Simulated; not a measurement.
# YS2Rb, a composed functional: a self-consistent calculation at fixed positions

Program: an electronic-structure code (development build), plane waves with its own PAW datasets. The cell is a known structure type with other elements put in, at an estimated volume. It was generated, and needn't be a real material.

## Input

Lengths are in Å, energies in eV and positions fractional. Keys for the starting density, mixing and convergence are left out.

```yaml
crystal:
  lattice:
    - [2.0696, 3.584648, 0.0]
    - [-2.0696, 3.584648, 0.0]
    - [-2.0696, 1.194879, 7.687562]
  atoms:
    - { symbol: "Y", position: [0.5, 0.0, 0.5] }
    - { symbol: S, position: [0.232, 0.536, 0.696] }
    - { symbol: S, position: [0.768, 0.464, 0.304] }
    - { symbol: Rb, position: [0.0, 0.0, 0.0] }
kpoints:
  mp_grid: { grid: [3, 3, 2], shift: [0, 0, 0] }
magnetization:
  spin_polarized: false
scf:
  occupations: { method: fermi_dirac }
hamiltonian:
  pseudopotentials: { kind: paw }
  xc: { preset: r2scan0, exx: 0.141 }
basis:
  ecutwfc: 500
```

## Result

The hybrid ran on the mesh above. Its free energy and density were then corrected to a 5×5×3 mesh, by adding the change that an r2SCAN run showed between the two meshes.

- Free energy: -8957.4502 eV per cell, -2239.3625 eV per atom (its zero depends on the PAW datasets)
- Valence electrons: 32
- k-points at the start of the run: 8
- Spin: not polarised

Electrons near each atom are the smooth valence density's integral over a sphere (radii in Å: Y 1.40, S 1.32, Rb 1.40). The spheres may overlap, only waves up to 11 Å⁻¹ are summed, and the values aren't ionic charges.

| Atom | Electrons |
|---|---|
| Y 1 | 8.67 |
| S 2 | 5.38 |
| S 3 | 5.38 |
| Rb 4 | 7.48 |

Long-wave Fourier components of the smooth valence density, as its integral over the cell times exp(-iG·r), in electrons:

| h k l | d, Å | Re | Im |
|---|---|---|---|
| 0 0 1 | 7.688 | -5.33 | 0.00 |
| 0 0 2 | 3.844 | 5.99 | 0.00 |
| 0 1 1 | 3.542 | -0.24 | 0.00 |
| 1 0 0 | 3.542 | -0.24 | 0.00 |
| 1 1 0 | 3.542 | -0.24 | 0.00 |
| 1 1 1 | 3.423 | 4.31 | 0.00 |
| 0 1 0 | 3.423 | 4.31 | 0.00 |
| 1 0 -1 | 3.423 | 4.31 | 0.00 |
| 0 1 2 | 3.044 | 14.5 | 0.00 |
| 1 0 1 | 3.044 | 14.5 | 0.00 |
| 1 1 -1 | 3.044 | 14.5 | 0.00 |
| 0 1 -1 | 2.830 | 1.59 | 0.00 |
| 1 0 -2 | 2.830 | 1.59 | 0.00 |
| 1 1 2 | 2.830 | 1.59 | 0.00 |

This state isn't known to be the ground state.
